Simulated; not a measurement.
# As2EuMn2, PBE: a self-consistent calculation at fixed positions

Program: an electronic-structure code (development build), plane waves with its own PAW datasets. The cell is strained, with displaced atoms. It was generated, and needn't be a real material.

## Input

Lengths are in Å, energies in eV and positions fractional. Keys for the starting density, mixing and convergence are left out.

```yaml
crystal:
  lattice:
    - [2.182129, 3.715727, -0.032493]
    - [-2.196158, 3.723827, -0.02528]
    - [-0.012156, -0.056214, 7.247149]
  atoms:
    - { symbol: As, position: [0.338274, 0.270839, 0.261973] }
    - { symbol: As, position: [0.720907, 0.635967, 0.758756] }
    - { symbol: Eu, position: [0.037914, 0.948081, 0.00316] }
    - { symbol: Mn, position: [0.273695, 0.391381, 0.591282] }
    - { symbol: Mn, position: [0.713738, 0.647907, 0.396549] }
kpoints:
  mp_grid: { grid: [5, 5, 3], shift: [0.5, 0.5, 0.0] }
magnetization:
  spin_polarized: false
scf:
  occupations: { method: fermi_dirac }
  lower_state_search: "off"
hamiltonian:
  pseudopotentials: { kind: paw }
  xc: pbe
basis:
  ecutwfc: 420
```

## Result

- Free energy: -26269.4914 eV per cell, -5253.8983 eV per atom (its zero depends on the PAW datasets)
- Energy extrapolated to zero smearing: -26268.9173 eV per cell
- Valence electrons: 77
- k-points at the start of the run: 38
- Spin: not polarised

Electrons near each atom are the smooth valence density's integral over a sphere (radii in Å: As 1.40, Eu 1.40, Mn 1.40). The spheres may overlap, only waves up to 11 Å⁻¹ are summed, and the values aren't ionic charges.

| Atom | Electrons |
|---|---|
| As 1 | 14.14 |
| As 2 | 14.08 |
| Eu 3 | 14.68 |
| Mn 4 | 14.26 |
| Mn 5 | 14.20 |

Long-wave Fourier components of the smooth valence density, as its integral over the cell times exp(-iG·r), in electrons:

| h k l | d, Å | Re | Im |
|---|---|---|---|
| 0 0 1 | 7.247 | -8.10 | -1.15 |
| 0 1 0 | 3.780 | -14.3 | 2.98 |
| 1 0 0 | 3.767 | -1.30 | -1.35 |
| 1 1 0 | 3.719 | -18.1 | 0.42 |
| 0 0 2 | 3.623 | -3.31 | 3.09 |
| 0 1 -1 | 3.358 | 31.7 | 9.94 |
| 1 0 -1 | 3.357 | 21.1 | -4.74 |
| 0 1 1 | 3.344 | 12.5 | -3.08 |
| 1 1 -1 | 3.330 | 16.1 | -4.00 |
| 1 0 1 | 3.328 | 6.43 | 3.55 |
| 1 1 1 | 3.288 | 25.7 | 1.33 |
| 1 0 -2 | 2.626 | 30.8 | -2.57 |
| 0 1 -2 | 2.622 | 22.6 | 4.28 |
| 1 1 -2 | 2.616 | 3.14 | 7.07 |

This state isn't known to be the ground state.
